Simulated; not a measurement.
# Nb3Mn3Ge3, a composed functional: a self-consistent calculation at fixed positions

Program: an electronic-structure code (development build), plane waves with its own PAW datasets. The cell is a known structure type with other elements put in, at an estimated volume. It was generated, and needn't be a real material.

## Input

Lengths are in Å, energies in eV and positions fractional. Keys for the starting density, mixing and convergence are left out.

```yaml
crystal:
  lattice:
    - [6.538467, 0.0, 0.0]
    - [-3.269234, 5.66248, 0.0]
    - [0.0, 0.0, 3.620819]
  atoms:
    - { symbol: Nb, position: [0.589, 0.0, 0.5] }
    - { symbol: Nb, position: [0.411, 0.411, 0.5] }
    - { symbol: Nb, position: [0.0, 0.589, 0.5] }
    - { symbol: Mn, position: [0.242, 0.0, 0.0] }
    - { symbol: Mn, position: [0.758, 0.758, 0.0] }
    - { symbol: Mn, position: [0.0, 0.242, 0.0] }
    - { symbol: Ge, position: [0.3333, 0.6667, 0.0] }
    - { symbol: Ge, position: [0.6667, 0.3333, 0.0] }
    - { symbol: Ge, position: [0.0, 0.0, 0.5] }
kpoints:
  mp_grid: { grid: [3, 3, 5], shift: [0.0, 0.0, 0.5] }
magnetization:
  spin_polarized: false
scf:
  occupations: { method: gaussian, width: 0.2522 }
  lower_state_search: "off"
hamiltonian:
  pseudopotentials: { kind: paw }
  xc: { exchange: r2scan, correlation: pbe }
basis:
  ecutwfc: 500
```

## Result

- Free energy: -38308.1451 eV per cell, -4256.4606 eV per atom (its zero depends on the PAW datasets)
- Energy extrapolated to zero smearing: -38308.0227 eV per cell
- Valence electrons: 126
- k-points at the start of the run: 12
- Spin: not polarised

Electrons near each atom are the smooth valence density's integral over a sphere (radii in Å: Nb 1.40, Mn 1.40, Ge 1.40). The spheres may overlap, only waves up to 11 Å⁻¹ are summed, and the values aren't ionic charges.

| Atom | Electrons |
|---|---|
| Nb 1 | 11.29 |
| Nb 2 | 11.28 |
| Nb 3 | 11.29 |
| Mn 4 | 14.82 |
| Mn 5 | 14.82 |
| Mn 6 | 14.82 |
| Ge 7 | 13.59 |
| Ge 8 | 13.59 |
| Ge 9 | 13.78 |

Long-wave Fourier components of the smooth valence density, as its integral over the cell times exp(-iG·r), in electrons:

| h k l | d, Å | Re | Im |
|---|---|---|---|
| 0 1 0 | 5.662 | 7.40 | 0.00 |
| 1 0 0 | 5.662 | 7.40 | 0.00 |
| 1 -1 0 | 5.662 | 7.39 | 0.00 |
| 0 0 1 | 3.621 | 21.1 | 0.00 |
| 1 1 0 | 3.269 | 11.4 | -6.38 |
| 1 -2 0 | 3.269 | 11.4 | -6.38 |
| 2 -1 0 | 3.269 | 11.4 | 6.38 |
| 0 1 1 | 3.050 | -3.19 | 0.00 |
| 0 1 -1 | 3.050 | -3.19 | 0.00 |
| 1 0 1 | 3.050 | -3.19 | 0.00 |
| 1 0 -1 | 3.050 | -3.19 | 0.00 |
| 1 -1 1 | 3.050 | -3.20 | 0.00 |
| 1 -1 -1 | 3.050 | -3.20 | 0.00 |
| 0 2 0 | 2.831 | 1.78 | 0.00 |

This state isn't known to be the ground state.
